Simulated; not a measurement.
# WB2, HSE06: a self-consistent calculation at fixed positions

Program: an electronic-structure code (development build), plane waves with its own PAW datasets. The cell is strained, with displaced atoms. It was generated, and needn't be a real material.

## Input

Lengths are in Å, energies in eV and positions fractional. Keys for the starting density, mixing and convergence are left out.

```yaml
crystal:
  lattice:
    - [3.043808, -0.013984, -0.028378]
    - [-1.534015, 2.642218, 0.018058]
    - [-0.02866, 0.004512, 3.035355]
  atoms:
    - { symbol: W, position: [0.95404, 0.949442, 0.05131] }
    - { symbol: B, position: [0.2929, 0.606054, 0.511095] }
    - { symbol: B, position: [0.625783, 0.350724, 0.517194] }
kpoints:
  mp_grid: { grid: [4, 4, 4], shift: [0, 0, 0] }
magnetization:
  spin_polarized: false
scf:
  occupations: { method: fermi_dirac }
hamiltonian:
  pseudopotentials: { kind: paw }
  xc: hse06
basis:
  ecutwfc: 420
```

## Result

The hybrid ran on the mesh above. Its free energy and density were then corrected to a 7×7×6 mesh, by adding the change that a PBE run showed between the two meshes.

- Free energy: -10697.1642 eV per cell, -3565.7214 eV per atom (its zero depends on the PAW datasets)
- Valence electrons: 20
- k-points at the start of the run: 36
- Spin: not polarised

Electrons near each atom are the smooth valence density's integral over a sphere (radii in Å: W 1.40, B 1.15). The spheres may overlap, only waves up to 11 Å⁻¹ are summed, and the values aren't ionic charges.

| Atom | Electrons |
|---|---|
| W 1 | 13.20 |
| B 2 | 3.82 |
| B 3 | 3.85 |

Long-wave Fourier components of the smooth valence density, as its integral over the cell times exp(-iG·r), in electrons:

| h k l | d, Å | Re | Im |
|---|---|---|---|
| 0 0 1 | 3.035 | 4.20 | -2.16 |
| 1 -1 0 | 2.646 | 5.70 | -0.28 |
| 0 1 0 | 2.635 | 4.28 | 1.76 |
| 1 0 0 | 2.625 | 4.82 | 1.49 |
| 1 -1 -1 | 2.012 | 3.96 | 1.19 |
| 1 0 -1 | 2.000 | 3.73 | 2.42 |
| 0 1 1 | 1.993 | 4.69 | 0.02 |
| 0 1 -1 | 1.987 | 3.84 | 2.46 |
| 1 -1 1 | 1.977 | 3.76 | -1.28 |
| 1 0 1 | 1.971 | 4.25 | -0.04 |
| 1 -2 0 | 1.528 | 1.87 | -0.60 |
| 2 -1 0 | 1.522 | 1.86 | 0.51 |
| 0 0 2 | 1.518 | 1.66 | -1.07 |
| 1 1 0 | 1.516 | 1.66 | 1.08 |

This state isn't known to be the ground state.
